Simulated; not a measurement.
# WO3Ba, PBEsol +U with spin-orbit coupling: a self-consistent calculation at fixed positions

Program: an electronic-structure code (development build), plane waves with its own PAW datasets. The cell is a known structure type with other elements put in, at an estimated volume, with no exact symmetry. It was generated, and needn't be a real material.

## Input

Lengths are in Å, energies in eV and positions fractional. Keys for the starting density, mixing and convergence are left out.

```yaml
crystal:
  lattice:
    - [3.96071999, 0.0, 0.0]
    - [0.0, 3.96071999, 0.0]
    - [0.0, 0.0, 3.96071999]
  atoms:
    - { symbol: W, position: [0.985783015, 0.977239934, 0.001533951] }
    - { symbol: O, position: [0.513225472, 0.988551023, 0.024676801] }
    - { symbol: O, position: [0.979960178, 0.481134724, 0.007892501] }
    - { symbol: O, position: [0.980964436, 0.008214353, 0.493540603] }
    - { symbol: Ba, position: [0.481057148, 0.510933745, 0.512805425] }
kpoints:
  mp_grid: { grid: [5, 5, 5], shift: [0.5, 0.5, 0.5] }
magnetization:
  noncollinear: true
  spin_orbit: true
scf:
  occupations: { method: fermi_dirac }
hamiltonian:
  pseudopotentials: { kind: paw_fr }
  xc: pbesol
  hubbard:
    projectors: all-electron-ortho-atomic
    sites: [{ species: W, l: d, u_eff: 3.91 }]
basis:
  ecutwfc: 420
```

## Result

- Free energy: -17830.2855 eV per cell, -3566.0571 eV per atom (its zero depends on the PAW datasets)
- Energy extrapolated to zero smearing: -17830.2542 eV per cell
- Valence electrons: 42
- k-points at the start of the run: 63
- Spin: spinor wavefunctions, with every site's spin moment under 0.01 μB

Electrons near each atom are the smooth valence density's integral over a sphere (radii in Å: W 1.40, O 0.95, Ba 1.40). The spheres may overlap, only waves up to 11 Å⁻¹ are summed, and the values aren't ionic charges.

| Atom | Electrons |
|---|---|
| W 1 | 13.39 |
| O 2 | 5.82 |
| O 3 | 5.80 |
| O 4 | 5.80 |
| Ba 5 | 7.49 |

Eigenvalues of the Hubbard occupation matrices (spin and orbital together):

- W 1 5d: 0.32 0.32 0.32 0.32 0.33 0.33 0.60 0.60 0.64 0.64

Long-wave Fourier components of the smooth valence density, as its integral over the cell times exp(-iG·r), in electrons:

| h k l | d, Å | Re | Im |
|---|---|---|---|
| 0 0 1 | 3.961 | 9.15 | -0.92 |
| 0 1 0 | 3.961 | 9.15 | 1.20 |
| 1 0 0 | 3.961 | 9.16 | 1.89 |
| 0 1 1 | 2.801 | 5.32 | -0.15 |
| 0 1 -1 | 2.801 | 5.32 | 1.71 |
| 1 0 1 | 2.801 | 5.56 | 1.31 |
| 1 0 -1 | 2.801 | 5.29 | 1.37 |
| 1 1 0 | 2.801 | 5.36 | 1.01 |
| 1 -1 0 | 2.801 | 5.34 | 1.56 |
| 1 1 1 | 2.287 | -7.38 | 0.69 |
| 1 1 -1 | 2.287 | -7.33 | -0.64 |
| 1 -1 1 | 2.287 | -7.14 | -0.01 |
| 1 -1 -1 | 2.287 | -7.30 | -1.33 |
| 0 0 2 | 1.980 | 13.4 | -1.17 |

A later search on this cell and these settings reached a lower state, so the state above isn't the ground state.
